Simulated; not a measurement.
# GaNi2Hf, HSE06: a self-consistent calculation at fixed positions

Program: an electronic-structure code (development build), plane waves with its own PAW datasets. The cell is strained, with displaced atoms. It was generated, and needn't be a real material.

## Input

Lengths are in Å, energies in eV and positions fractional. Keys for the starting density, mixing and convergence are left out.

```yaml
crystal:
  lattice:
    - [-0.006544, 3.010702, 3.00479]
    - [3.001736, -0.004762, 3.003008]
    - [2.996118, 3.003301, 0.000857]
  atoms:
    - { symbol: Ga, position: [0.024815, 0.989421, 0.984816], spin: 0.0 }
    - { symbol: Ni, position: [0.22827, 0.253333, 0.266903], spin: 2.0 }
    - { symbol: Ni, position: [0.776377, 0.754218, 0.75138], spin: 2.0 }
    - { symbol: Hf, position: [0.509018, 0.519837, 0.492172], spin: 0.0 }
kpoints:
  mp_grid: { grid: [5, 5, 5], shift: [0, 0, 0] }
magnetization:
  spin_polarized: true
scf:
  occupations: { method: fermi_dirac }
hamiltonian:
  pseudopotentials: { kind: paw }
  xc: hse06
basis:
  ecutwfc: 420
```

## Result

- Free energy: -31182.6327 eV per cell, -7795.6582 eV per atom (its zero depends on the PAW datasets)
- Energy extrapolated to zero smearing: -31182.6194 eV per cell
- Valence electrons: 75
- k-points at the start of the run: 63
- Spin: collinear
- Total spin moment of the cell: about 0.9 μB

Electrons near each atom are the smooth valence density's integral over a sphere (radii in Å: Ga 1.40, Ni 1.38, Hf 1.40). The spheres may overlap, only waves up to 11 Å⁻¹ are summed, and the values aren't ionic charges. The spin moments are the program's own, from other spheres that don't overlap.

| Atom | Electrons | Spin moment, μB |
|---|---|---|
| Ga 1 | 12.44 | 0.02 |
| Ni 2 | 18.04 | 0.49 |
| Ni 3 | 18.04 | 0.51 |
| Hf 4 | 24.22 | -0.01 |

Long-wave Fourier components of the smooth valence density, as the integral over the cell of the density times exp(-iG·r), in electrons:

| h k l | d, Å | Re | Im |
|---|---|---|---|
| 1 0 0 | 3.476 | -4.83 | -0.52 |
| 0 1 0 | 3.473 | -8.93 | 3.02 |
| 1 1 1 | 3.466 | -12.0 | 2.86 |
| 0 0 1 | 3.465 | -10.6 | 0.08 |
| 1 0 1 | 3.009 | -0.67 | 1.29 |
| 1 1 0 | 3.003 | -0.86 | -2.93 |
| 0 1 1 | 3.002 | -0.99 | 2.39 |
| 1 -1 0 | 2.130 | 41.9 | -0.53 |
| 2 1 1 | 2.127 | 41.0 | -5.85 |
| 0 1 -1 | 2.125 | 41.9 | -1.70 |
| 1 0 -1 | 2.124 | 41.4 | -2.23 |
| 1 2 1 | 2.123 | 41.5 | -5.37 |
| 1 1 2 | 2.121 | 41.8 | -3.70 |
| 2 0 1 | 1.817 | -9.23 | -0.28 |

This state isn't known to be the ground state.
